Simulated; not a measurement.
# Os3, PBE: a self-consistent calculation at fixed positions

Program: an electronic-structure code (development build), plane waves with its own PAW datasets. The cell is a crystal's, with a point defect. It was generated, and needn't be a real material.

## Input

Lengths are in Å, energies in eV and positions fractional. Keys for the starting density, mixing and convergence are left out.

```yaml
crystal:
  lattice:
    - [3.944844, 2.283574, 7.0e-06]
    - [-1.318305, 2.289389, -0.003527]
    - [1.316055, 2.281668, 4.167457]
  atoms:
    - { symbol: Os, position: [0.071427, 0.432601, 0.165903] }
    - { symbol: Os, position: [0.490003, 0.164519, 0.72161] }
    - { symbol: Os, position: [0.883271, 0.589641, 0.753747] }
kpoints:
  mp_grid: { grid: [5, 7, 4], shift: [0.5, 0.0, 0.0] }
magnetization:
  spin_polarized: false
scf:
  occupations: { method: cold, width: 0.16 }
  lower_state_search: "off"
hamiltonian:
  pseudopotentials: { kind: paw }
  xc: pbe
basis:
  ecutwfc: 420
```

## Result

- Free energy: -34149.0593 eV per cell, -11383.0198 eV per atom (its zero depends on the PAW datasets)
- Energy extrapolated to zero smearing: -34149.0611 eV per cell
- Valence electrons: 48
- k-points at the start of the run: 71
- Spin: not polarised

Electrons near each atom are the smooth valence density's integral over a sphere (radii in Å: Os 1.40). The spheres may overlap, only waves up to 11 Å⁻¹ are summed, and the values aren't ionic charges.

| Atom | Electrons |
|---|---|
| Os 1 | 15.22 |
| Os 2 | 15.72 |
| Os 3 | 15.50 |

Long-wave Fourier components of the smooth valence density, as its integral over the cell times exp(-iG·r), in electrons:

| h k l | d, Å | Re | Im |
|---|---|---|---|
| 0 0 1 | 4.169 | 4.14 | 13.1 |
| 1 0 1 | 4.000 | -3.81 | -13.8 |
| 1 0 0 | 3.999 | 7.34 | 2.01 |
| 0 1 0 | 2.520 | -9.14 | -5.35 |
| 0 1 1 | 2.517 | -4.44 | 2.87 |
| 1 0 2 | 2.373 | -4.38 | -5.67 |
| 1 0 -1 | 2.373 | 11.1 | 5.52 |
| 1 1 1 | 2.288 | -6.75 | -5.17 |
| 1 -1 0 | 2.283 | -8.79 | -6.89 |
| 2 0 1 | 2.279 | -10.5 | 0.91 |
| 0 0 2 | 2.085 | -13.4 | -6.37 |
| 1 1 0 | 2.008 | -13.0 | 3.43 |
| 1 -1 1 | 2.005 | 11.4 | 1.82 |
| 1 1 2 | 2.004 | 11.7 | 2.07 |

This state isn't known to be the ground state.
